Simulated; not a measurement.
# KF, PBE: a self-consistent calculation at fixed positions

Program: an electronic-structure code (development build), plane waves with its own PAW datasets. The cell is a known structure type with other elements put in, at an estimated volume. It was generated, and needn't be a real material.

## Input

Lengths are in Å, energies in eV and positions fractional. Keys for the starting density, mixing and convergence are left out.

```yaml
crystal:
  lattice:
    - [0.0, 2.853168, 2.853168]
    - [2.853168, 0.0, 2.853168]
    - [2.853168, 2.853168, 0.0]
  atoms:
    - { symbol: K, position: [0.0, 0.0, 0.0] }
    - { symbol: F, position: [0.5, 0.5, 0.5] }
kpoints:
  mp_grid: { grid: [6, 6, 6], shift: [0.0, 0.0, 0.0] }
magnetization:
  spin_polarized: false
scf:
  occupations: { method: gaussian, width: 0.0128 }
  lower_state_search: "off"
hamiltonian:
  pseudopotentials: { kind: paw }
  xc: pbe
basis:
  ecutwfc: 420
```

## Result

- Free energy: -2348.7289 eV per cell, -1174.3645 eV per atom (its zero depends on the PAW datasets)
- Energy extrapolated to zero smearing: -2348.7289 eV per cell
- Valence electrons: 16
- k-points at the start of the run: 16
- Spin: not polarised

Electrons near each atom are the smooth valence density's integral over a sphere (radii in Å: K 1.40, F 0.96). The spheres may overlap, only waves up to 11 Å⁻¹ are summed, and the values aren't ionic charges.

| Atom | Electrons |
|---|---|
| K 1 | 7.81 |
| F 2 | 6.66 |

Long-wave Fourier components of the smooth valence density, as its integral over the cell times exp(-iG·r), in electrons:

| h k l | d, Å | Re | Im |
|---|---|---|---|
| 0 0 1 | 3.295 | -0.39 | 0.00 |
| 0 1 0 | 3.295 | -0.39 | 0.00 |
| 1 0 0 | 3.295 | -0.39 | 0.00 |
| 1 1 1 | 3.295 | -0.39 | 0.00 |
| 0 1 1 | 2.853 | 10.3 | 0.00 |
| 1 0 1 | 2.853 | 10.3 | 0.00 |
| 1 1 0 | 2.853 | 10.3 | 0.00 |
| 1 2 1 | 2.018 | 6.98 | 0.00 |
| 2 1 1 | 2.018 | 6.98 | 0.00 |
| 0 1 -1 | 2.018 | 6.98 | 0.00 |
| 1 0 -1 | 2.018 | 6.98 | 0.00 |
| 1 1 2 | 2.018 | 6.98 | 0.00 |
| 1 -1 0 | 2.018 | 6.98 | 0.00 |
| 0 1 2 | 1.720 | -1.14 | 0.00 |

This state isn't known to be the ground state.
